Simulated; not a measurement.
# O6PtNa2H5, PBE: a self-consistent calculation at fixed positions

Program: an electronic-structure code (development build), plane waves with its own PAW datasets. The cell is a crystal's, with a point defect. It was generated, and needn't be a real material.

## Input

Lengths are in Å, energies in eV and positions fractional. Keys for the starting density, mixing and convergence are left out.

```yaml
crystal:
  lattice:
    - [2.827163, 4.900603, 0.149538]
    - [-3.146061, 5.08472, 0.115085]
    - [0.028095, 0.124588, 4.898031]
  atoms:
    - { symbol: O, position: [0.293643, 0.728609, 0.260867] }
    - { symbol: O, position: [0.980104, 0.294925, 0.258196] }
    - { symbol: O, position: [0.731969, 0.976977, 0.254825] }
    - { symbol: O, position: [0.703631, 0.267617, 0.737095] }
    - { symbol: O, position: [0.020774, 0.706403, 0.745545] }
    - { symbol: O, position: [0.273696, 0.0243, 0.744392] }
    - { symbol: Pt, position: [0.004813, 0.994134, 0.002333] }
    - { symbol: Na, position: [0.33692, 0.333169, 0.997622] }
    - { symbol: Na, position: [0.664001, 0.666862, 0.005034] }
    - { symbol: H, position: [0.34802, 0.80417, 0.402748] }
    - { symbol: H, position: [0.852559, 0.345089, 0.400296] }
    - { symbol: H, position: [0.800854, 0.851359, 0.405114] }
    - { symbol: H, position: [0.651633, 0.199631, 0.592907] }
    - { symbol: H, position: [0.193478, 0.153288, 0.595225] }
kpoints:
  mp_grid: { grid: [4, 4, 4], shift: [0.5, 0.5, 0.0] }
magnetization:
  spin_polarized: false
scf:
  occupations: { method: gaussian, width: 0.0239 }
  lower_state_search: "off"
hamiltonian:
  pseudopotentials: { kind: paw }
  xc: pbe
basis:
  ecutwfc: 420
```

## Result

- Free energy: -18977.7118 eV per cell, -1355.5508 eV per atom (its zero depends on the PAW datasets)
- Energy extrapolated to zero smearing: -18977.7101 eV per cell
- Valence electrons: 77
- k-points at the start of the run: 32
- Spin: not polarised

Electrons near each atom are the smooth valence density's integral over a sphere (radii in Å: O 0.95, Pt 1.40, Na 1.40, H 0.66). The spheres may overlap, only waves up to 11 Å⁻¹ are summed, and the values aren't ionic charges.

| Atom | Electrons |
|---|---|
| O 1 | 5.76 |
| O 2 | 5.83 |
| O 3 | 5.83 |
| O 4 | 5.80 |
| O 5 | 5.41 |
| O 6 | 5.81 |
| Pt 7 | 17.06 |
| Na 8 | 8.36 |
| Na 9 | 8.37 |
| H 10 | 1.02 |
| H 11 | 1.18 |
| H 12 | 1.01 |
| H 13 | 1.09 |
| H 14 | 0.98 |

Long-wave Fourier components of the smooth valence density, as its integral over the cell times exp(-iG·r), in electrons:

| h k l | d, Å | Re | Im |
|---|---|---|---|
| 0 1 0 | 5.266 | 14.4 | -0.17 |
| 1 1 0 | 4.980 | 13.4 | -0.24 |
| 1 0 0 | 4.980 | 12.9 | 0.12 |
| 0 0 1 | 4.893 | 25.3 | -0.75 |
| 0 1 1 | 3.612 | 7.28 | 1.29 |
| 1 1 1 | 3.586 | 1.96 | 0.30 |
| 1 0 1 | 3.558 | 6.72 | -1.41 |
| 0 1 -1 | 3.557 | 1.33 | 0.82 |
| 1 0 -1 | 3.426 | 2.13 | -0.08 |
| 1 1 -1 | 3.402 | 6.60 | 0.97 |
| 1 2 0 | 2.982 | 11.7 | 0.75 |
| 1 -1 0 | 2.982 | 11.6 | -0.56 |
| 2 1 0 | 2.826 | 9.80 | -0.36 |
| 0 2 0 | 2.633 | -5.14 | 1.01 |

This state isn't known to be the ground state.
